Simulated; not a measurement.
# Pb5Nd, r2SCANh: a self-consistent calculation at fixed positions

Program: an electronic-structure code (development build), plane waves with its own PAW datasets. The cell is a known structure type with other elements put in, at an estimated volume. It was generated, and needn't be a real material.

## Input

Lengths are in Å, energies in eV and positions fractional. Keys for the starting density, mixing and convergence are left out.

```yaml
crystal:
  lattice:
    - [6.640949, 0.0, 0.0]
    - [-3.320474, 5.751231, 0.0]
    - [0.0, 0.0, 5.403567]
  atoms:
    - { symbol: Pb, position: [0.5, 0.0, 0.5] }
    - { symbol: Pb, position: [0.5, 0.5, 0.5] }
    - { symbol: Pb, position: [0.0, 0.5, 0.5] }
    - { symbol: Pb, position: [0.3333, 0.6667, 0.0] }
    - { symbol: Pb, position: [0.6666, 0.3333, 0.0] }
    - { symbol: Nd, position: [0.0, 0.0, 0.0] }
kpoints:
  mp_grid: { grid: [2, 2, 2], shift: [0, 0, 0] }
magnetization:
  spin_polarized: false
scf:
  occupations: { method: fermi_dirac }
hamiltonian:
  pseudopotentials: { kind: paw }
  xc: r2scanh
basis:
  ecutwfc: 500
```

## Result

The hybrid ran on the mesh above. Its free energy and density were then corrected to a 3×3×4 mesh, by adding the change that an r2SCAN run showed between the two meshes.

- Free energy: -66940.6832 eV per cell, -11156.7805 eV per atom (its zero depends on the PAW datasets)
- Valence electrons: 84
- Spin: not polarised

Electrons near each atom are the smooth valence density's integral over a sphere (radii in Å: Pb 1.40, Nd 1.40). The spheres may overlap, only waves up to 11 Å⁻¹ are summed, and the values aren't ionic charges.

| Atom | Electrons |
|---|---|
| Pb 1 | 12.02 |
| Pb 2 | 12.01 |
| Pb 3 | 12.02 |
| Pb 4 | 12.01 |
| Pb 5 | 12.01 |
| Nd 6 | 11.41 |

Long-wave Fourier components of the smooth valence density, as its integral over the cell times exp(-iG·r), in electrons:

| h k l | d, Å | Re | Im |
|---|---|---|---|
| 0 1 0 | 5.751 | -12.2 | 0.00 |
| 1 0 0 | 5.751 | -12.2 | 0.00 |
| 1 -1 0 | 5.751 | -12.3 | 0.00 |
| 0 0 1 | 5.404 | -0.74 | 0.00 |
| 0 1 1 | 3.938 | 8.55 | 0.00 |
| 0 1 -1 | 3.938 | 8.55 | 0.00 |
| 1 0 1 | 3.938 | 8.55 | 0.00 |
| 1 0 -1 | 3.938 | 8.55 | 0.00 |
| 1 -1 1 | 3.938 | 8.55 | 0.00 |
| 1 -1 -1 | 3.938 | 8.55 | 0.00 |
| 1 1 0 | 3.321 | 15.5 | 0.01 |
| 1 -2 0 | 3.321 | 15.5 | 0.01 |
| 2 -1 0 | 3.321 | 15.5 | 0.01 |
| 0 2 0 | 2.876 | 20.5 | 0.00 |

This state isn't known to be the ground state.
